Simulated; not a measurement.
# CrF3Tl, r2SCAN +U: a self-consistent calculation at fixed positions

Program: an electronic-structure code (development build), plane waves with its own PAW datasets. The cell is a known structure type with other elements put in, at an estimated volume. It was generated, and needn't be a real material.

## Input

Lengths are in Å, energies in eV and positions fractional. Keys for the starting density, mixing and convergence are left out.

```yaml
crystal:
  lattice:
    - [4.31988613, 0.0, 0.0]
    - [0.0, 4.31988613, 0.0]
    - [0.0, 0.0, 4.31988613]
  symmetry: { detect: false, time_reversal: true }
  atoms:
    - { symbol: Cr, position: [0.0, 0.0, 0.0], spin: 4.0 }
    - { symbol: F, position: [0.5, 0.0, 0.0] }
    - { symbol: F, position: [0.0, 0.5, 0.0] }
    - { symbol: F, position: [0.0, 0.0, 0.5] }
    - { symbol: Tl, position: [0.5, 0.5, 0.5] }
kpoints:
  mp_grid: { grid: [4, 4, 4], shift: [0.5, 0.5, 0.5] }
magnetization:
  spin_polarized: true
scf:
  occupations: { method: fermi_dirac, width: 0.0692 }
hamiltonian:
  pseudopotentials: { kind: paw }
  xc: r2scan
  hubbard:
    projectors: all-electron-ortho-atomic
    sites: [{ species: Cr, l: d, u_eff: 2.77 }]
basis:
  ecutwfc: 500
```

## Result

- Free energy: -17272.8997 eV per cell, -3454.5799 eV per atom (its zero depends on the PAW datasets)
- Energy extrapolated to zero smearing: -17272.8997 eV per cell
- Valence electrons: 48
- k-points at the start of the run: 32
- Spin: collinear
- Total spin moment of the cell: about 4.0 μB

Electrons near each atom are the smooth valence density's integral over a sphere (radii in Å: Cr 1.40, F 0.96, Tl 1.40). The spheres may overlap, only waves up to 11 Å⁻¹ are summed, and the values aren't ionic charges. The spin moments are the program's own, from other spheres that don't overlap.

| Atom | Electrons | Spin moment, μB |
|---|---|---|
| Cr 1 | 12.92 | 3.33 |
| F 2 | 6.72 | 0.04 |
| F 3 | 6.72 | 0.04 |
| F 4 | 6.72 | 0.00 |
| Tl 5 | 11.10 | 0.00 |

Eigenvalues of the Hubbard occupation matrices (spin up; spin down):

- Cr 1 3d: 0.12 0.98 0.99 0.99 0.99; 0.03 0.03 0.03 0.07 0.09

Long-wave Fourier components of the smooth valence density, as its integral over the cell times exp(-iG·r), in electrons:

| h k l | d, Å | Re | Im |
|---|---|---|---|
| 0 0 1 | 4.320 | 8.23 | 0.00 |
| 0 1 0 | 4.320 | 8.13 | 0.00 |
| 1 0 0 | 4.320 | 8.13 | 0.00 |
| 0 1 1 | 3.055 | 10.9 | 0.00 |
| 0 1 -1 | 3.055 | 10.9 | 0.00 |
| 1 0 1 | 3.055 | 10.9 | 0.00 |
| 1 0 -1 | 3.055 | 10.9 | 0.00 |
| 1 1 0 | 3.055 | 10.8 | 0.00 |
| 1 -1 0 | 3.055 | 10.8 | 0.00 |
| 1 1 1 | 2.494 | -12.1 | 0.00 |
| 1 1 -1 | 2.494 | -12.1 | 0.00 |
| 1 -1 1 | 2.494 | -12.1 | 0.00 |
| 1 -1 -1 | 2.494 | -12.1 | 0.00 |
| 0 0 2 | 2.160 | 24.9 | 0.00 |

This state isn't known to be the ground state.
